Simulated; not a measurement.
# Si4Mo2, PBE with spin-orbit coupling: a self-consistent calculation at fixed positions

Program: an electronic-structure code (development build), plane waves with its own PAW datasets. The cell is a known structure type with other elements put in, at an estimated volume. It was generated, and needn't be a real material.

## Input

Lengths are in Å, energies in eV and positions fractional. Keys for the starting density, mixing and convergence are left out.

```yaml
crystal:
  lattice:
    - [0.0, 3.19573906, 0.0]
    - [6.39147813, 0.0, 0.0]
    - [1.59786953, 1.59786953, -3.89294886]
  atoms:
    - { symbol: Si, position: [0.3347, 0.16735, 0.3306] }
    - { symbol: Si, position: [0.3347, 0.66735, 0.3306] }
    - { symbol: Si, position: [0.6653, 0.33265, 0.6694] }
    - { symbol: Si, position: [0.6653, 0.83265, 0.6694] }
    - { symbol: Mo, position: [0.0, 0.0, 0.0], spin: 2, spin_axis: [0.35498, 0.35498, -0.86486] }
    - { symbol: Mo, position: [0.0, 0.5, 0.0], spin: 2, spin_axis: [0.35498, 0.35498, -0.86486] }
kpoints:
  mp_grid: { grid: [6, 3, 5], shift: [0.5, 0.5, 0.0] }
magnetization:
  noncollinear: true
  spin_orbit: true
scf:
  occupations: { method: fermi_dirac }
hamiltonian:
  pseudopotentials: { kind: paw_fr }
  xc: pbe
basis:
  ecutwfc: 420
```

## Result

- Free energy: -12460.5593 eV per cell, -2076.7599 eV per atom (its zero depends on the PAW datasets)
- Energy extrapolated to zero smearing: -12460.5499 eV per cell
- Valence electrons: 44
- k-points at the start of the run: 45
- Spin: spinor wavefunctions, with every site's spin moment under 0.01 μB

Electrons near each atom are the smooth valence density's integral over a sphere (radii in Å: Si 1.40, Mo 1.40). The spheres may overlap, only waves up to 11 Å⁻¹ are summed, and the values aren't ionic charges.

| Atom | Electrons |
|---|---|
| Si 1 | 3.84 |
| Si 2 | 3.84 |
| Si 3 | 3.84 |
| Si 4 | 3.84 |
| Mo 5 | 13.07 |
| Mo 6 | 13.07 |

Long-wave Fourier components of the smooth valence density, as its integral over the cell times exp(-iG·r), in electrons:

| h k l | d, Å | Re | Im |
|---|---|---|---|
| 0 0 1 | 3.893 | 15.8 | 0.00 |
| 0 2 0 | 2.956 | 13.2 | 0.00 |
| 0 2 1 | 2.956 | 13.2 | 0.00 |
| 1 0 0 | 2.956 | 13.2 | 0.00 |
| 1 0 1 | 2.956 | 13.2 | 0.00 |
| 1 2 1 | 2.260 | 11.8 | 0.00 |
| 1 -2 0 | 2.260 | 11.8 | 0.00 |
| 0 2 -1 | 2.015 | 8.74 | 0.00 |
| 0 2 2 | 2.015 | 8.74 | 0.00 |
| 1 0 2 | 2.015 | 8.74 | 0.00 |
| 1 0 -1 | 2.015 | 8.74 | 0.00 |
| 1 2 0 | 1.954 | 8.26 | 0.00 |
| 1 -2 1 | 1.954 | 8.27 | 0.00 |
| 1 2 2 | 1.954 | 8.26 | 0.00 |

This state isn't known to be the ground state.
